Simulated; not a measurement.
# Br2O8Cu4As2, r2SCAN: a self-consistent calculation at fixed positions

Program: an electronic-structure code (development build), plane waves with its own PAW datasets. The cell is a known structure type with other elements put in, at an estimated volume. It was generated, and needn't be a real material.

## Input

Lengths are in Å, energies in eV and positions fractional. Keys for the starting density, mixing and convergence are left out.

```yaml
crystal:
  lattice:
    - [7.003373, 0.0, 0.0]
    - [0.0, 6.710081, 0.0]
    - [-0.09811, 0.0, 5.018619]
  atoms:
    - { symbol: Br, position: [0.2426, 0.25, 0.8376] }
    - { symbol: Br, position: [0.7574, 0.75, 0.1624] }
    - { symbol: O, position: [0.199, 0.5454, 0.3062] }
    - { symbol: O, position: [0.801, 0.0454, 0.6938] }
    - { symbol: O, position: [0.801, 0.4546, 0.6938] }
    - { symbol: O, position: [0.199, 0.9546, 0.3062] }
    - { symbol: Cu, position: [0.0, 0.0, 0.0] }
    - { symbol: Cu, position: [0.0, 0.5, 0.0] }
    - { symbol: O, position: [0.4496, 0.75, 0.6697] }
    - { symbol: O, position: [0.5504, 0.25, 0.3303] }
    - { symbol: O, position: [0.0636, 0.75, 0.7582] }
    - { symbol: O, position: [0.9364, 0.25, 0.2418] }
    - { symbol: Cu, position: [0.2735, 0.25, 0.3538] }
    - { symbol: Cu, position: [0.7265, 0.75, 0.6462] }
    - { symbol: As, position: [0.2471, 0.75, 0.5085] }
    - { symbol: As, position: [0.7529, 0.25, 0.4915] }
kpoints:
  mp_grid: { grid: [3, 3, 4], shift: [0.0, 0.5, 0.5] }
magnetization:
  spin_polarized: false
scf:
  occupations: { method: fermi_dirac }
  lower_state_search: "off"
hamiltonian:
  pseudopotentials: { kind: paw }
  xc: r2scan
basis:
  ecutwfc: 500
```

## Result

- Free energy: -46380.5391 eV per cell, -2898.7837 eV per atom (its zero depends on the PAW datasets)
- Energy extrapolated to zero smearing: -46380.3092 eV per cell
- Valence electrons: 168
- k-points at the start of the run: 12
- Spin: not polarised

Electrons near each atom are the smooth valence density's integral over a sphere (radii in Å: Br 1.40, O 0.95, Cu 1.40, As 1.40). The spheres may overlap, only waves up to 11 Å⁻¹ are summed, and the values aren't ionic charges.

| Atom | Electrons |
|---|---|
| Br 1 | 6.21 |
| Br 2 | 6.21 |
| O 3 | 5.75 |
| O 4 | 5.75 |
| O 5 | 5.75 |
| O 6 | 5.75 |
| Cu 7 | 18.48 |
| Cu 8 | 18.48 |
| O 9 | 5.84 |
| O 10 | 5.84 |
| O 11 | 5.68 |
| O 12 | 5.68 |
| Cu 13 | 18.59 |
| Cu 14 | 18.59 |
| As 15 | 16.34 |
| As 16 | 16.34 |

Long-wave Fourier components of the smooth valence density, as its integral over the cell times exp(-iG·r), in electrons:

| h k l | d, Å | Re | Im |
|---|---|---|---|
| 1 0 0 | 7.002 | 38.2 | 0.00 |
| 0 0 1 | 5.019 | -18.3 | 0.00 |
| 1 1 0 | 4.845 | -5.19 | 0.00 |
| 1 -1 0 | 4.845 | 5.19 | 0.00 |
| 1 0 -1 | 4.117 | 66.1 | 0.00 |
| 1 0 1 | 4.042 | 9.36 | 0.00 |
| 0 1 1 | 4.019 | -33.3 | 0.00 |
| 0 1 -1 | 4.019 | 33.3 | 0.00 |
| 1 1 -1 | 3.509 | -14.4 | 0.00 |
| 1 -1 -1 | 3.509 | 14.4 | 0.00 |
| 2 0 0 | 3.501 | -28.0 | 0.00 |
| 1 1 1 | 3.462 | -4.74 | 0.00 |
| 1 -1 1 | 3.462 | 4.74 | 0.00 |
| 0 2 0 | 3.355 | -30.5 | 0.00 |

This state isn't known to be the ground state.
